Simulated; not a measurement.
# O8Mn2W2, PBE +U: a self-consistent calculation at fixed positions

Program: an electronic-structure code (development build), plane waves with its own PAW datasets. The cell matches entry 8103833 of the Crystallography Open Database, at 1.047 times its volume per atom.

## Input

Lengths are in Å, energies in eV and positions fractional. Keys for the starting density, mixing and convergence are left out.

```yaml
crystal:
  lattice:
    - [4.89440807, 0.0, 0.0]
    - [0.0, 5.84891918, 0.0]
    - [0.07750833, 0.0, 5.04612456]
  atoms:
    - { symbol: O, position: [0.2528, 0.3776, 0.108] }
    - { symbol: O, position: [0.7472, 0.3776, 0.392] }
    - { symbol: O, position: [0.7472, 0.6224, 0.892] }
    - { symbol: O, position: [0.2528, 0.6224, 0.608] }
    - { symbol: O, position: [0.21, 0.0987, 0.5568] }
    - { symbol: O, position: [0.79, 0.0987, 0.9432] }
    - { symbol: O, position: [0.79, 0.9013, 0.4432] }
    - { symbol: O, position: [0.21, 0.9013, 0.0568] }
    - { symbol: Mn, position: [0.5, 0.6804, 0.25] }
    - { symbol: Mn, position: [0.5, 0.3196, 0.75] }
    - { symbol: W, position: [0.0, 0.1815, 0.25] }
    - { symbol: W, position: [0.0, 0.8185, 0.75] }
kpoints:
  mp_grid: { grid: [4, 3, 4], shift: [0.0, 0.0, 0.0] }
magnetization:
  spin_polarized: true
scf:
  occupations: { method: fermi_dirac }
hamiltonian:
  pseudopotentials: { kind: paw }
  xc: pbe
  hubbard:
    projectors: all-electron-ortho-atomic
    sites:
      - { species: Mn, l: d, u_eff: 5.32 }
      - { species: W, l: d, u_eff: 3.45 }
total_charge: -1
basis:
  ecutwfc: 420
```

## Result

- Free energy: -33089.3201 eV per cell, -2757.4433 eV per atom (its zero depends on the PAW datasets)
- Energy extrapolated to zero smearing: -33089.2925 eV per cell
- Valence electrons: 107
- k-points at the start of the run: 20
- Spin: collinear
- Total spin moment of the cell: about 9.0 μB

Electrons near each atom are the smooth valence density's integral over a sphere (radii in Å: O 0.95, Mn 1.40, W 1.40). The spheres may overlap, only waves up to 11 Å⁻¹ are summed, and the values aren't ionic charges. The spin moments are the program's own, from other spheres that don't overlap.

| Atom | Electrons | Spin moment, μB |
|---|---|---|
| O 1 | 5.80 | 0.01 |
| O 2 | 5.80 | 0.01 |
| O 3 | 5.80 | 0.01 |
| O 4 | 5.80 | 0.01 |
| O 5 | 5.80 | 0.03 |
| O 6 | 5.80 | 0.03 |
| O 7 | 5.80 | 0.03 |
| O 8 | 5.80 | 0.03 |
| Mn 9 | 14.04 | 4.24 |
| Mn 10 | 14.04 | 4.24 |
| W 11 | 13.45 | -0.18 |
| W 12 | 13.45 | -0.18 |

Long-wave Fourier components of the smooth valence density, as its integral over the cell times exp(-iG·r), in electrons:

| h k l | d, Å | Re | Im |
|---|---|---|---|
| 0 1 0 | 5.849 | 0.38 | 0.00 |
| 1 0 0 | 4.894 | 0.64 | 0.00 |
| 0 1 1 | 3.821 | 0.08 | 0.00 |
| 0 1 -1 | 3.821 | -0.08 | 0.00 |
| 1 1 0 | 3.753 | 21.3 | 0.00 |
| 1 -1 0 | 3.753 | 21.3 | 0.00 |
| 1 1 1 | 3.029 | -31.1 | 0.00 |
| 1 -1 1 | 3.029 | 31.1 | 0.00 |
| 1 1 -1 | 2.995 | 30.2 | 0.00 |
| 1 -1 -1 | 2.995 | -30.2 | 0.00 |
| 0 2 0 | 2.925 | -15.8 | 0.00 |
| 0 2 1 | 2.530 | -7.84 | 0.00 |
| 0 2 -1 | 2.530 | 7.84 | 0.00 |
| 0 0 2 | 2.523 | -14.7 | 0.00 |

This state isn't known to be the ground state.
